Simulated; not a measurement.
# Fe2, PBE: a self-consistent calculation at fixed positions

Program: an electronic-structure code (development build), plane waves with its own PAW datasets. The cell is a known structure type with other elements put in, at an estimated volume. It was generated, and needn't be a real material.

## Input

Lengths are in Å, energies in eV and positions fractional. Keys for the starting density, mixing and convergence are left out.

```yaml
crystal:
  lattice:
    - [2.57057885, -0.06244569, -0.03572957]
    - [0.05047918, 2.54926, 0.02472577]
    - [0.0455488, -0.01027984, 3.7641576]
  atoms:
    - { symbol: Fe, position: [0.014891241, 0.982823066, 0.003088758], spin: 2.99, spin_axis: [-0.47357, 0.68005, 0.55969] }
    - { symbol: Fe, position: [0.513272651, 0.493496893, 0.502420593], spin: 2.99, spin_axis: [0.74171, 0.65608, 0.13941] }
kpoints:
  mp_grid: { grid: [7, 7, 5], shift: [0.0, 0.5, 0.5] }
magnetization:
  noncollinear: true
  spin_orbit: false
scf:
  occupations: { method: fermi_dirac }
hamiltonian:
  pseudopotentials: { kind: paw }
  xc: pbe
basis:
  ecutwfc: 420
```

## Result

The moments were held by a constraint that the input above leaves out: spin_locking {"lock_directions": true}.

- Free energy: -8960.6773 eV per cell, -4480.3387 eV per atom (its zero depends on the PAW datasets)
- Energy extrapolated to zero smearing: -8960.6313 eV per cell
- Valence electrons: 32
- k-points at the start of the run: 123
- Spin: spinor wavefunctions
- Total spin moment of the cell: about (0.6, 3.1, 1.6) μB

Electrons near each atom are the smooth valence density's integral over a sphere (radii in Å: Fe 1.40). The spheres may overlap, only waves up to 11 Å⁻¹ are summed, and the values aren't ionic charges. The spin moments are the program's own, under a smooth weight round each atom that overlaps its neighbours', so an atom can show some of a neighbour's spin and they needn't add up to the total.

| Atom | Electrons | Spin moment (x, y, z), μB |
|---|---|---|
| Fe 1 | 15.78 | -1.04, 1.54, 1.26 |
| Fe 2 | 15.78 | 1.65, 1.49, 0.33 |

Long-wave Fourier components of the smooth valence density, as its integral over the cell times exp(-iG·r), in electrons:

| h k l | d, Å | Re | Im |
|---|---|---|---|
| 0 0 1 | 3.764 | 0.00 | -0.05 |
| 1 0 0 | 2.572 | -0.01 | -0.10 |
| 0 1 0 | 2.550 | -0.05 | 0.69 |
| 1 0 -1 | 2.125 | 17.6 | -1.26 |
| 1 0 1 | 2.122 | 17.5 | -1.86 |
| 0 1 1 | 2.118 | 17.6 | 1.00 |
| 0 1 -1 | 2.104 | 17.4 | 1.60 |
| 0 0 2 | 1.882 | 15.7 | -0.54 |
| 1 -1 0 | 1.815 | 14.9 | -2.44 |
| 1 1 0 | 1.806 | 15.0 | -0.21 |
| 1 -1 -1 | 1.639 | -0.07 | -0.48 |
| 1 1 1 | 1.631 | 0.01 | 0.35 |
| 1 -1 1 | 1.631 | -0.10 | -0.53 |
| 1 1 -1 | 1.626 | 0.00 | 0.40 |
